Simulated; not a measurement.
# B2Ni2Nb2, PBE: a self-consistent calculation at fixed positions

Program: an electronic-structure code (development build), plane waves with its own PAW datasets. The cell is a crystal's, with a point defect. It was generated, and needn't be a real material.

## Input

Lengths are in Å, energies in eV and positions fractional. Keys for the starting density, mixing and convergence are left out.

```yaml
crystal:
  lattice:
    - [3.258434, -0.013289, 0.020321]
    - [1.656564, -6.594397, 0.001606]
    - [-0.01937, -0.003962, -3.098434]
  atoms:
    - { symbol: B, position: [0.414553, 0.40771, 0.697272] }
    - { symbol: Ni, position: [0.767733, 0.548946, 0.256896] }
    - { symbol: B, position: [0.458461, 0.073811, 0.706394] }
    - { symbol: Ni, position: [0.542714, 0.90907, 0.19852] }
    - { symbol: Nb, position: [0.081616, 0.834787, 0.735849] }
    - { symbol: Nb, position: [0.872997, 0.220147, 0.208451] }
kpoints:
  mp_grid: { grid: [6, 3, 6], shift: [0.0, 0.5, 0.0] }
magnetization:
  spin_polarized: false
scf:
  occupations: { method: fermi_dirac }
  lower_state_search: "off"
hamiltonian:
  pseudopotentials: { kind: paw }
  xc: pbe
basis:
  ecutwfc: 420
```

## Result

- Free energy: -21093.7477 eV per cell, -3515.6246 eV per atom (its zero depends on the PAW datasets)
- Energy extrapolated to zero smearing: -21093.6982 eV per cell
- Valence electrons: 68
- k-points at the start of the run: 56
- Spin: not polarised

Electrons near each atom are the smooth valence density's integral over a sphere (radii in Å: B 1.15, Ni 1.38, Nb 1.40). The spheres may overlap, only waves up to 11 Å⁻¹ are summed, and the values aren't ionic charges.

| Atom | Electrons |
|---|---|
| B 1 | 2.68 |
| Ni 2 | 18.02 |
| B 3 | 3.48 |
| Ni 4 | 19.41 |
| Nb 5 | 12.00 |
| Nb 6 | 11.86 |

Long-wave Fourier components of the smooth valence density, as the integral over the cell of the density times exp(-iG·r), in electrons:

| h k l | d, Å | Re | Im |
|---|---|---|---|
| 0 1 0 | 6.588 | 6.09 | 10.3 |
| 0 2 0 | 3.294 | 8.55 | 8.74 |
| 1 1 0 | 3.169 | -7.52 | -15.7 |
| 1 0 0 | 3.157 | -3.38 | 18.1 |
| 0 0 1 | 3.098 | 4.12 | -24.0 |
| 0 1 1 | 2.807 | 4.66 | 4.69 |
| 0 1 -1 | 2.801 | 3.56 | -3.89 |
| 1 2 0 | 2.627 | -2.65 | -0.21 |
| 1 -1 0 | 2.606 | -8.87 | -4.87 |
| 0 2 1 | 2.260 | -2.44 | -8.46 |
| 0 2 -1 | 2.254 | 2.35 | 14.0 |
| 1 1 -1 | 2.228 | 16.4 | -16.4 |
| 1 0 -1 | 2.225 | -22.5 | -7.08 |
| 1 1 1 | 2.203 | -21.2 | 12.9 |

This state isn't known to be the ground state. Spin polarisation was switched off, and a magnetic state may lie much lower.
